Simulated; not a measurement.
# Si6V3, a composed functional +U: a self-consistent calculation at fixed positions

Program: an electronic-structure code (development build), plane waves with its own PAW datasets. The cell matches entry 1532198 of the Crystallography Open Database, at 0.978 times its volume per atom.

## Input

Lengths are in Å, energies in eV and positions fractional. Keys for the starting density, mixing and convergence are left out.

```yaml
crystal:
  lattice:
    - [4.53896528, 0.0, 0.0]
    - [-2.26948264, 3.93086146, 0.0]
    - [0.0, 0.0, 6.32751177]
  atoms:
    - { symbol: Si, position: [0.1626, 0.3252, 0.0] }
    - { symbol: Si, position: [0.8374, 0.1626, 0.66667] }
    - { symbol: Si, position: [0.6748, 0.8374, 0.33333] }
    - { symbol: Si, position: [0.8374, 0.6748, 0.0] }
    - { symbol: Si, position: [0.1626, 0.8374, 0.66667] }
    - { symbol: Si, position: [0.3252, 0.1626, 0.33333] }
    - { symbol: V, position: [0.5, 0.0, 0.0] }
    - { symbol: V, position: [0.5, 0.5, 0.66667] }
    - { symbol: V, position: [0.0, 0.5, 0.33333] }
kpoints:
  mp_grid: { grid: [5, 5, 3], shift: [0.0, 0.0, 0.0] }
magnetization:
  spin_polarized: false
scf:
  occupations: { method: fermi_dirac }
  lower_state_search: "off"
hamiltonian:
  pseudopotentials: { kind: paw }
  xc: { exchange: { pbe: 0.19, rpw86: 0.81 }, correlation: lda }
  hubbard:
    projectors: all-electron-ortho-atomic
    sites: [{ species: V, l: d, u: 4.88, j: 0.92 }]
basis:
  ecutwfc: 420
```

## Result

- Free energy: -12806.3899 eV per cell, -1422.9322 eV per atom (its zero depends on the PAW datasets)
- Energy extrapolated to zero smearing: -12806.3218 eV per cell
- Valence electrons: 63
- k-points at the start of the run: 10
- Spin: not polarised

Electrons near each atom are the smooth valence density's integral over a sphere (radii in Å: Si 1.40, V 1.40). The spheres may overlap, only waves up to 11 Å⁻¹ are summed, and the values aren't ionic charges.

| Atom | Electrons |
|---|---|
| Si 1 | 3.88 |
| Si 2 | 3.88 |
| Si 3 | 3.88 |
| Si 4 | 3.88 |
| Si 5 | 3.88 |
| Si 6 | 3.88 |
| V 7 | 12.66 |
| V 8 | 12.66 |
| V 9 | 12.66 |

Eigenvalues of the Hubbard occupation matrices (for one spin):

- V 7 3d: 0.33 0.40 0.42 0.45 0.55
- V 8 3d: 0.33 0.40 0.42 0.45 0.55
- V 9 3d: 0.33 0.40 0.42 0.45 0.55

Long-wave Fourier components of the smooth valence density, as its integral over the cell times exp(-iG·r), in electrons:

| h k l | d, Å | Re | Im |
|---|---|---|---|
| 1 0 0 | 3.931 | -7.57 | 0.00 |
| 1 -1 0 | 3.931 | -7.57 | 0.00 |
| 0 1 0 | 3.931 | -7.57 | 0.00 |
| 1 0 1 | 3.339 | -7.65 | -13.2 |
| 1 0 -1 | 3.339 | -7.65 | 13.2 |
| 1 -1 1 | 3.339 | -7.65 | 13.2 |
| 1 -1 -1 | 3.339 | -7.65 | -13.2 |
| 0 1 1 | 3.339 | 15.3 | 0.00 |
| 0 1 -1 | 3.339 | 15.3 | 0.00 |
| 0 1 2 | 2.465 | 13.2 | 0.00 |
| 0 1 -2 | 2.465 | 13.2 | 0.00 |
| 1 0 2 | 2.465 | -6.61 | 11.4 |
| 1 0 -2 | 2.465 | -6.61 | -11.4 |
| 1 -1 2 | 2.465 | -6.61 | -11.4 |

This state isn't known to be the ground state.
